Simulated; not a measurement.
# Fe2O4H2, PBE +U with spin-orbit coupling: a self-consistent calculation at fixed positions

Program: an electronic-structure code (development build), plane waves with its own PAW datasets. The cell matches entry 1011026 of the Crystallography Open Database, at 0.988 times its volume per atom.

## Input

Lengths are in Å, energies in eV and positions fractional. Keys for the starting density, mixing and convergence are left out.

```yaml
crystal:
  lattice:
    - [-3.85431172, 0.0, 0.0]
    - [0.0, -6.22964336, 1.52379766]
    - [0.0, 6.22964336, 1.52379766]
  atoms:
    - { symbol: Fe, position: [0.75, 0.322, 0.678], spin: 4, spin_axis: [0.77087, -0.62104, 0.14169] }
    - { symbol: Fe, position: [0.25, 0.678, 0.322], spin: 4, spin_axis: [0.42223, -0.63347, 0.64841] }
    - { symbol: O, position: [0.75, 0.718, 0.282] }
    - { symbol: O, position: [0.25, 0.282, 0.718] }
    - { symbol: O, position: [0.75, 0.925, 0.075] }
    - { symbol: O, position: [0.25, 0.075, 0.925] }
    - { symbol: H, position: [0.0, 0.0, 0.0] }
    - { symbol: H, position: [0.5, 0.0, 0.0] }
kpoints:
  mp_grid: { grid: [5, 6, 6], shift: [0.0, 0.5, 0.5] }
magnetization:
  noncollinear: true
  spin_orbit: true
scf:
  occupations: { method: cold, width: 0.0519 }
hamiltonian:
  pseudopotentials: { kind: paw_fr }
  xc: pbe
  hubbard:
    projectors: all-electron-ortho-atomic
    sites: [{ species: Fe, l: d, u_eff: 6.24 }]
basis:
  ecutwfc: 420
```

## Result

- Free energy: -11256.2065 eV per cell, -1407.0258 eV per atom (its zero depends on the PAW datasets)
- Energy extrapolated to zero smearing: -11256.2065 eV per cell
- Valence electrons: 58
- k-points at the start of the run: 180
- Spin: spinor wavefunctions
- Total spin moment of the cell: about (0.0, 0.0, 0.0) μB

Electrons near each atom are the smooth valence density's integral over a sphere (radii in Å: Fe 1.40, O 0.95, H 0.66). The spheres may overlap, only waves up to 11 Å⁻¹ are summed, and the values aren't ionic charges. The spin moments are the program's own, under a smooth weight round each atom that overlaps its neighbours', so an atom can show some of a neighbour's spin and they needn't add up to the total.

| Atom | Electrons | Spin moment (x, y, z), μB |
|---|---|---|
| Fe 1 | 15.93 | 0.61, 0.52, -4.01 |
| Fe 2 | 15.93 | -0.62, -0.51, 4.01 |
| O 3 | 5.81 | 0.00, 0.00, 0.00 |
| O 4 | 5.81 | 0.00, 0.00, 0.00 |
| O 5 | 5.76 | 0.07, 0.06, -0.43 |
| O 6 | 5.76 | -0.07, -0.05, 0.43 |
| H 7 | 0.62 | 0.00, 0.00, 0.00 |
| H 8 | 0.62 | 0.00, 0.00, 0.00 |

Eigenvalues of the Hubbard occupation matrices (spin and orbital together):

- Fe 1 3d: 0.06 0.07 0.07 0.27 0.28 0.99 0.99 1.00 1.00 1.00
- Fe 2 3d: 0.06 0.07 0.07 0.27 0.28 0.99 0.99 1.00 1.00 1.00

Long-wave Fourier components of the smooth valence density, as its integral over the cell times exp(-iG·r), in electrons:

| h k l | d, Å | Re | Im |
|---|---|---|---|
| 0 1 -1 | 6.230 | -19.9 | 0.00 |
| 1 1 -1 | 3.278 | -22.2 | 0.00 |
| 1 -1 1 | 3.278 | 22.2 | 0.00 |
| 0 2 -2 | 3.115 | -0.71 | 0.00 |
| 0 0 1 | 2.960 | -2.48 | 0.00 |
| 0 1 0 | 2.960 | -2.48 | 0.00 |
| 0 1 -2 | 2.457 | 25.6 | 0.00 |
| 0 2 -1 | 2.457 | 25.6 | 0.00 |
| 1 2 -2 | 2.423 | 6.19 | 0.00 |
| 1 -2 2 | 2.423 | -6.19 | 0.00 |
| 1 1 0 | 2.348 | 6.49 | 0.00 |
| 1 -1 0 | 2.348 | -6.49 | 0.00 |
| 1 0 1 | 2.348 | -6.49 | 0.00 |
| 1 0 -1 | 2.348 | 6.49 | 0.00 |

This state isn't known to be the ground state.
